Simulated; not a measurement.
# Yb2Br4, PBE: a self-consistent calculation at fixed positions

Program: an electronic-structure code (development build), plane waves with its own PAW datasets. The cell is disordered. It was generated, and needn't be a real material.

## Input

Lengths are in Å, energies in eV and positions fractional. Keys for the starting density, mixing and convergence are left out.

```yaml
crystal:
  lattice:
    - [5.315248, -0.6084, -0.742578]
    - [0.641278, 6.809193, 0.0712]
    - [0.832256, -0.696622, 5.785651]
  atoms:
    - { symbol: Yb, position: [0.776764, 0.204327, 0.032157] }
    - { symbol: Yb, position: [0.250218, 0.654454, 0.303796] }
    - { symbol: Br, position: [0.236518, 0.448591, 0.780246] }
    - { symbol: Br, position: [0.391549, 0.115798, 0.479686] }
    - { symbol: Br, position: [0.74135, 0.45098, 0.55466] }
    - { symbol: Br, position: [0.760099, 0.710641, 0.969313] }
kpoints:
  mp_grid: { grid: [4, 3, 3], shift: [0.0, 0.5, 0.0] }
magnetization:
  spin_polarized: false
scf:
  occupations: { method: fermi_dirac }
  lower_state_search: "off"
hamiltonian:
  pseudopotentials: { kind: paw }
  xc: pbe
basis:
  ecutwfc: 420
```

## Result

- Free energy: -38728.8589 eV per cell, -6454.8098 eV per atom (its zero depends on the PAW datasets)
- Energy extrapolated to zero smearing: -38728.8229 eV per cell
- Valence electrons: 76
- k-points at the start of the run: 19
- Spin: not polarised

Electrons near each atom are the smooth valence density's integral over a sphere (radii in Å: Yb 1.40, Br 1.40). The spheres may overlap, only waves up to 11 Å⁻¹ are summed, and the values aren't ionic charges.

| Atom | Electrons |
|---|---|
| Yb 1 | 21.86 |
| Yb 2 | 21.85 |
| Br 3 | 6.11 |
| Br 4 | 6.06 |
| Br 5 | 6.10 |
| Br 6 | 6.05 |

Long-wave Fourier components of the smooth valence density, as the integral over the cell of the density times exp(-iG·r), in electrons:

| h k l | d, Å | Re | Im |
|---|---|---|---|
| 0 1 0 | 6.808 | -14.5 | -4.71 |
| 0 0 1 | 5.860 | 9.26 | -16.4 |
| 1 0 0 | 5.399 | -0.30 | 1.73 |
| 0 1 -1 | 4.663 | -4.52 | -17.5 |
| 1 -1 0 | 4.272 | -29.7 | 13.5 |
| 0 1 1 | 4.248 | 19.5 | -12.1 |
| 1 1 0 | 4.190 | 25.5 | 12.3 |
| 1 0 1 | 4.002 | -5.33 | 26.6 |
| 1 0 -1 | 3.941 | 19.1 | 26.0 |
| 1 -1 1 | 3.575 | 2.79 | 29.8 |
| 1 1 -1 | 3.485 | 3.18 | 20.5 |
| 0 2 0 | 3.404 | -18.1 | -26.9 |
| 1 -1 -1 | 3.341 | -14.2 | -7.50 |
| 1 1 1 | 3.337 | 18.6 | -16.4 |

This state isn't known to be the ground state.
